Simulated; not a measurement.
# Mn2Sb4O12, PBE: a self-consistent calculation at fixed positions

Program: an electronic-structure code (development build), plane waves with its own PAW datasets. The cell is strained, with displaced atoms. It was generated, and needn't be a real material.

## Input

Lengths are in Å, energies in eV and positions fractional. Keys for the starting density, mixing and convergence are left out.

```yaml
crystal:
  lattice:
    - [5.258701, 0.113, -0.211081]
    - [-2.531484, 4.390435, 0.095935]
    - [-0.378075, -0.019866, 9.165921]
  atoms:
    - { symbol: Mn, position: [0.973735, 0.979676, 0.994672] }
    - { symbol: Mn, position: [0.01107, 0.019187, 0.501924] }
    - { symbol: Sb, position: [0.336637, 0.676735, 0.251276] }
    - { symbol: Sb, position: [0.329568, 0.663497, 0.745806] }
    - { symbol: Sb, position: [0.661841, 0.337462, 0.247626] }
    - { symbol: Sb, position: [0.67357, 0.334545, 0.748283] }
    - { symbol: O, position: [0.359723, 0.995009, 0.13353] }
    - { symbol: O, position: [0.359555, 0.014616, 0.630214] }
    - { symbol: O, position: [0.019403, 0.372289, 0.133294] }
    - { symbol: O, position: [0.009446, 0.364773, 0.626944] }
    - { symbol: O, position: [0.646697, 0.648702, 0.127916] }
    - { symbol: O, position: [0.649676, 0.655536, 0.631958] }
    - { symbol: O, position: [0.003377, 0.639864, 0.36977] }
    - { symbol: O, position: [0.000104, 0.64247, 0.86457] }
    - { symbol: O, position: [0.634507, 0.9967, 0.363585] }
    - { symbol: O, position: [0.625066, 0.993175, 0.852628] }
    - { symbol: O, position: [0.352805, 0.361146, 0.360874] }
    - { symbol: O, position: [0.355226, 0.349422, 0.872068] }
kpoints:
  mp_grid: { grid: [4, 4, 2], shift: [0.0, 0.0, 0.0] }
magnetization:
  spin_polarized: false
scf:
  occupations: { method: fermi_dirac }
  lower_state_search: "off"
hamiltonian:
  pseudopotentials: { kind: paw }
  xc: pbe
basis:
  ecutwfc: 420
```

## Result

- Free energy: -40531.5131 eV per cell, -2251.7507 eV per atom (its zero depends on the PAW datasets)
- Energy extrapolated to zero smearing: -40531.2561 eV per cell
- Valence electrons: 162
- k-points at the start of the run: 20
- Spin: not polarised

Electrons near each atom are the smooth valence density's integral over a sphere (radii in Å: Mn 1.40, Sb 1.40, O 0.95). The spheres may overlap, only waves up to 11 Å⁻¹ are summed, and the values aren't ionic charges.

| Atom | Electrons |
|---|---|
| Mn 1 | 14.02 |
| Mn 2 | 14.09 |
| Sb 3 | 14.39 |
| Sb 4 | 14.10 |
| Sb 5 | 13.98 |
| Sb 6 | 14.13 |
| O 7 | 5.84 |
| O 8 | 5.80 |
| O 9 | 5.72 |
| O 10 | 5.75 |
| O 11 | 5.74 |
| O 12 | 5.72 |
| O 13 | 5.71 |
| O 14 | 5.74 |
| O 15 | 5.84 |
| O 16 | 5.90 |
| O 17 | 5.78 |
| O 18 | 5.68 |

Long-wave Fourier components of the smooth valence density, as its integral over the cell times exp(-iG·r), in electrons:

| h k l | d, Å | Re | Im |
|---|---|---|---|
| 0 0 1 | 9.143 | -0.72 | 0.59 |
| 1 0 0 | 4.603 | -3.35 | -0.28 |
| 0 0 2 | 4.572 | -26.9 | -0.80 |
| 0 1 0 | 4.444 | -3.09 | 1.24 |
| 1 -1 0 | 4.432 | -3.32 | 0.91 |
| 1 0 -1 | 4.236 | 0.43 | 1.18 |
| 1 -1 -1 | 4.099 | 0.61 | -1.09 |
| 0 1 -1 | 3.999 | -0.84 | 2.12 |
| 1 0 1 | 3.997 | -1.41 | 3.96 |
| 0 1 1 | 3.994 | 0.30 | 3.59 |
| 1 -1 1 | 3.886 | 0.70 | -0.73 |
| 1 0 -2 | 3.367 | 41.5 | 0.13 |
| 1 -1 -2 | 3.296 | 41.2 | 0.43 |
| 0 1 -2 | 3.189 | 38.3 | -1.12 |

This state isn't known to be the ground state.
